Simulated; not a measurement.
# Ge4Os4, r2SCAN with spin-orbit coupling: a self-consistent calculation at fixed positions

Program: an electronic-structure code (development build), plane waves with its own PAW datasets. The cell is a known structure type with other elements put in, then strained and with its atoms displaced. It was generated, and needn't be a real material.

## Input

Lengths are in Å, energies in eV and positions fractional. Keys for the starting density, mixing and convergence are left out.

```yaml
crystal:
  lattice:
    - [4.972043, -0.181264, 0.08259]
    - [-0.181264, 4.926979, 0.035271]
    - [0.08259, 0.035271, 4.82026]
  atoms:
    - { symbol: Ge, position: [0.828414, 0.808768, 0.866505] }
    - { symbol: Ge, position: [0.652931, 0.10493, 0.314405] }
    - { symbol: Ge, position: [0.388412, 0.625755, 0.115798] }
    - { symbol: Ge, position: [0.168401, 0.379264, 0.650213] }
    - { symbol: Os, position: [0.125588, 0.113987, 0.176056] }
    - { symbol: Os, position: [0.345225, 0.882568, 0.619439] }
    - { symbol: Os, position: [0.694926, 0.340419, 0.922751] }
    - { symbol: Os, position: [0.856658, 0.620414, 0.374712] }
kpoints:
  mp_grid: { grid: [4, 4, 4], shift: [0.0, 0.0, 0.0] }
magnetization:
  noncollinear: true
  spin_orbit: true
scf:
  occupations: { method: gaussian, width: 0.2712 }
hamiltonian:
  pseudopotentials: { kind: paw_fr }
  xc: r2scan
basis:
  ecutwfc: 500
```

## Result

- Free energy: -62687.6586 eV per cell, -7835.9573 eV per atom (its zero depends on the PAW datasets)
- Energy extrapolated to zero smearing: -62687.5599 eV per cell
- Valence electrons: 120
- k-points at the start of the run: 36
- Spin: spinor wavefunctions, with every site's spin moment under 0.01 μB

Electrons near each atom are the smooth valence density's integral over a sphere (radii in Å: Ge 1.40, Os 1.40). The spheres may overlap, only waves up to 11 Å⁻¹ are summed, and the values aren't ionic charges.

| Atom | Electrons |
|---|---|
| Ge 1 | 13.55 |
| Ge 2 | 13.99 |
| Ge 3 | 13.41 |
| Ge 4 | 13.30 |
| Os 5 | 14.98 |
| Os 6 | 15.01 |
| Os 7 | 15.36 |
| Os 8 | 15.05 |

Long-wave Fourier components of the smooth valence density, as its integral over the cell times exp(-iG·r), in electrons:

| h k l | d, Å | Re | Im |
|---|---|---|---|
| 1 0 0 | 4.960 | 1.01 | 4.68 |
| 0 1 0 | 4.917 | -0.37 | 2.24 |
| 0 0 1 | 4.818 | 3.80 | -6.15 |
| 1 -1 0 | 3.628 | -1.59 | 0.16 |
| 1 0 1 | 3.517 | 0.99 | 10.8 |
| 0 1 1 | 3.470 | -7.70 | -7.39 |
| 0 1 -1 | 3.413 | 0.55 | 2.84 |
| 1 0 -1 | 3.398 | -7.73 | 7.00 |
| 1 1 0 | 3.370 | -3.78 | -3.76 |
| 1 -1 1 | 2.917 | 14.1 | 0.92 |
| 1 -1 -1 | 2.880 | 13.7 | 0.89 |
| 1 1 1 | 2.808 | 19.3 | -7.84 |
| 1 1 -1 | 2.718 | 21.1 | 8.61 |
| 2 0 0 | 2.480 | -20.6 | 2.17 |

This state isn't known to be the ground state.
